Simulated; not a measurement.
# Ir2Ti6, r2SCAN with spin-orbit coupling: a self-consistent calculation at fixed positions

Program: an electronic-structure code (development build), plane waves with its own PAW datasets. The cell matches entry 1537950 of the Crystallography Open Database, at 1.022 times its volume per atom.

## Input

Lengths are in Å, energies in eV and positions fractional. Keys for the starting density, mixing and convergence are left out.

```yaml
crystal:
  lattice:
    - [5.04576, 0.0, 0.0]
    - [0.0, 5.04576, 0.0]
    - [0.0, 0.0, 5.04576]
  atoms:
    - { symbol: Ir, position: [0.0, 0.0, 0.0] }
    - { symbol: Ir, position: [0.5, 0.5, 0.5] }
    - { symbol: Ti, position: [0.25, 0.0, 0.5] }
    - { symbol: Ti, position: [0.5, 0.75, 0.0] }
    - { symbol: Ti, position: [0.75, 0.0, 0.5] }
    - { symbol: Ti, position: [0.5, 0.25, 0.0] }
    - { symbol: Ti, position: [0.0, 0.5, 0.75] }
    - { symbol: Ti, position: [0.0, 0.5, 0.25] }
kpoints:
  mp_grid: { grid: [4, 4, 4], shift: [0.0, 0.0, 0.0] }
magnetization:
  noncollinear: true
  spin_orbit: true
scf:
  occupations: { method: fermi_dirac, width: 0.0713 }
hamiltonian:
  pseudopotentials: { kind: paw_fr }
  xc: r2scan
basis:
  ecutwfc: 500
```

## Result

- Free energy: -38874.4322 eV per cell, -4859.3040 eV per atom (its zero depends on the PAW datasets)
- Energy extrapolated to zero smearing: -38874.3392 eV per cell
- Valence electrons: 106
- k-points at the start of the run: 10
- Spin: spinor wavefunctions, with every site's spin moment under 0.01 μB

Electrons near each atom are the smooth valence density's integral over a sphere (radii in Å: Ir 1.40, Ti 1.40). The spheres may overlap, only waves up to 11 Å⁻¹ are summed, and the values aren't ionic charges.

| Atom | Electrons |
|---|---|
| Ir 1 | 16.06 |
| Ir 2 | 16.06 |
| Ti 3 | 11.02 |
| Ti 4 | 11.02 |
| Ti 5 | 11.02 |
| Ti 6 | 11.02 |
| Ti 7 | 11.02 |
| Ti 8 | 11.02 |

Long-wave Fourier components of the smooth valence density, as its integral over the cell times exp(-iG·r), in electrons:

| h k l | d, Å | Re | Im |
|---|---|---|---|
| 0 1 1 | 3.568 | 6.59 | 0.00 |
| 0 1 -1 | 3.568 | 6.59 | 0.00 |
| 1 0 1 | 3.568 | 6.59 | 0.00 |
| 1 0 -1 | 3.568 | 6.59 | 0.00 |
| 1 1 0 | 3.568 | 6.59 | 0.00 |
| 1 -1 0 | 3.568 | 6.59 | 0.00 |
| 0 0 2 | 2.523 | 28.8 | 0.00 |
| 0 2 0 | 2.523 | 28.8 | 0.00 |
| 2 0 0 | 2.523 | 28.8 | 0.00 |
| 0 1 2 | 2.256 | 22.1 | 0.00 |
| 0 1 -2 | 2.256 | 22.1 | 0.00 |
| 0 2 1 | 2.256 | -22.1 | 0.00 |
| 0 2 -1 | 2.256 | -22.1 | 0.00 |
| 1 0 2 | 2.256 | -22.1 | 0.00 |

A later search on this cell and these settings reached a lower state, so the state above isn't the ground state.
